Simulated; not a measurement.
# Bi2SiIO4, r2SCAN: a self-consistent calculation at fixed positions

Program: an electronic-structure code (development build), plane waves with its own PAW datasets. The cell is a slab in vacuum. It was generated, and needn't be a real material.

## Input

Lengths are in Å, energies in eV and positions fractional. Keys for the starting density, mixing and convergence are left out.

```yaml
crystal:
  lattice:
    - [3.778443, 0.0, 0.0]
    - [0.019082, -3.773454, 0.0]
    - [0.0, 0.0, 18.739545]
  atoms:
    - { symbol: Bi, position: [0.45425, 0.511289, 0.17737] }
    - { symbol: Bi, position: [0.508419, 0.465543, 0.424813] }
    - { symbol: Si, position: [0.94244, 0.991075, 0.314888] }
    - { symbol: I, position: [0.965664, 0.971145, 0.058801] }
    - { symbol: O, position: [0.963999, 0.533013, 0.23095] }
    - { symbol: O, position: [0.513553, 0.98229, 0.233726] }
    - { symbol: O, position: [0.931254, 0.491161, 0.374383] }
    - { symbol: O, position: [0.475894, 0.035827, 0.380864] }
kpoints:
  mp_grid: { grid: [5, 5, 1], shift: [0.5, 0.0, 0.0] }
magnetization:
  spin_polarized: false
scf:
  occupations: { method: fermi_dirac }
  lower_state_search: "off"
hamiltonian:
  pseudopotentials: { kind: paw }
  xc: r2scan
basis:
  ecutwfc: 500
```

## Result

- Free energy: -35256.5387 eV per cell, -4407.0673 eV per atom (its zero depends on the PAW datasets)
- Energy extrapolated to zero smearing: -35256.4644 eV per cell
- Valence electrons: 75
- k-points at the start of the run: 13
- Spin: not polarised

Electrons near each atom are the smooth valence density's integral over a sphere (radii in Å: Bi 1.40, Si 1.40, I 1.40, O 0.95). The spheres may overlap, only waves up to 11 Å⁻¹ are summed, and the values aren't ionic charges.

| Atom | Electrons |
|---|---|
| Bi 1 | 12.90 |
| Bi 2 | 13.59 |
| Si 3 | 2.90 |
| I 4 | 15.05 |
| O 5 | 5.70 |
| O 6 | 5.69 |
| O 7 | 5.85 |
| O 8 | 5.89 |

Long-wave Fourier components of the smooth valence density, as its integral over the cell times exp(-iG·r), in electrons:

| h k l | d, Å | Re | Im |
|---|---|---|---|
| 0 0 1 | 18.739 | 0.36 | -49.6 |
| 0 0 2 | 9.370 | -1.97 | 1.08 |
| 0 0 3 | 6.247 | -0.99 | -19.7 |
| 0 0 4 | 4.685 | -5.99 | 11.0 |
| 1 0 0 | 3.778 | -6.13 | 3.72 |
| 0 1 0 | 3.773 | -5.61 | 1.10 |
| 0 0 5 | 3.748 | 22.2 | -13.5 |
| 1 0 1 | 3.704 | 16.9 | 6.97 |
| 1 0 -1 | 3.704 | 13.5 | -7.25 |
| 0 1 1 | 3.699 | 15.4 | 12.3 |
| 0 1 -1 | 3.699 | 13.1 | -1.92 |
| 1 0 2 | 3.504 | 4.88 | -5.76 |
| 1 0 -2 | 3.504 | 8.91 | 9.25 |
| 0 1 2 | 3.500 | 12.9 | -8.09 |

This state isn't known to be the ground state.
